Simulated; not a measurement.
# SrPt3Al2, PBE: a self-consistent calculation at fixed positions

Program: an electronic-structure code (development build), plane waves with its own PAW datasets. The cell is strained, with displaced atoms. It was generated, and needn't be a real material.

## Input

Lengths are in Å, energies in eV and positions fractional. Keys for the starting density, mixing and convergence are left out.

```yaml
crystal:
  lattice:
    - [5.565355, 0.005116, -0.007143]
    - [-2.778247, 4.765928, -0.042437]
    - [-0.004912, -0.036531, 3.843062]
  atoms:
    - { symbol: Sr, position: [0.972835, 0.982975, 0.033786] }
    - { symbol: Pt, position: [0.5101, 0.025684, 0.581257] }
    - { symbol: Pt, position: [0.464708, 0.428295, 0.502201] }
    - { symbol: Pt, position: [0.057847, 0.571176, 0.554723] }
    - { symbol: Al, position: [0.655722, 0.347177, 0.034349] }
    - { symbol: Al, position: [0.356289, 0.716423, 0.986615] }
kpoints:
  mp_grid: { grid: [4, 4, 5], shift: [0.5, 0.0, 0.0] }
magnetization:
  spin_polarized: false
scf:
  occupations: { method: fermi_dirac }
  lower_state_search: "off"
hamiltonian:
  pseudopotentials: { kind: paw }
  xc: pbe
basis:
  ecutwfc: 420
```

## Result

- Free energy: -42190.7964 eV per cell, -7031.7994 eV per atom (its zero depends on the PAW datasets)
- Energy extrapolated to zero smearing: -42190.7635 eV per cell
- Valence electrons: 70
- k-points at the start of the run: 40
- Spin: not polarised

Electrons near each atom are the smooth valence density's integral over a sphere (radii in Å: Sr 1.40, Pt 1.40, Al 1.40). The spheres may overlap, only waves up to 11 Å⁻¹ are summed, and the values aren't ionic charges.

| Atom | Electrons |
|---|---|
| Sr 1 | 8.16 |
| Pt 2 | 17.60 |
| Pt 3 | 17.39 |
| Pt 4 | 17.31 |
| Al 5 | 2.99 |
| Al 6 | 3.19 |

Long-wave Fourier components of the smooth valence density, as its integral over the cell times exp(-iG·r), in electrons:

| h k l | d, Å | Re | Im |
|---|---|---|---|
| 1 0 0 | 4.810 | -10.1 | -6.26 |
| 1 -1 0 | 4.803 | -9.48 | -5.81 |
| 0 1 0 | 4.768 | -6.17 | -1.38 |
| 0 0 1 | 3.842 | -28.8 | 9.70 |
| 0 1 -1 | 3.020 | 14.6 | 1.46 |
| 1 0 -1 | 3.020 | 13.1 | 9.21 |
| 1 -1 1 | 3.011 | 13.8 | -5.46 |
| 1 -1 -1 | 2.990 | 12.2 | 14.3 |
| 1 0 1 | 2.985 | 15.5 | 3.24 |
| 0 1 1 | 2.964 | 12.9 | 3.29 |
| 2 -1 0 | 2.783 | -5.01 | 4.37 |
| 1 1 0 | 2.762 | -4.23 | 16.7 |
| 1 -2 0 | 2.758 | -4.13 | 8.93 |
| 2 0 0 | 2.405 | 25.5 | -2.11 |

This state isn't known to be the ground state.
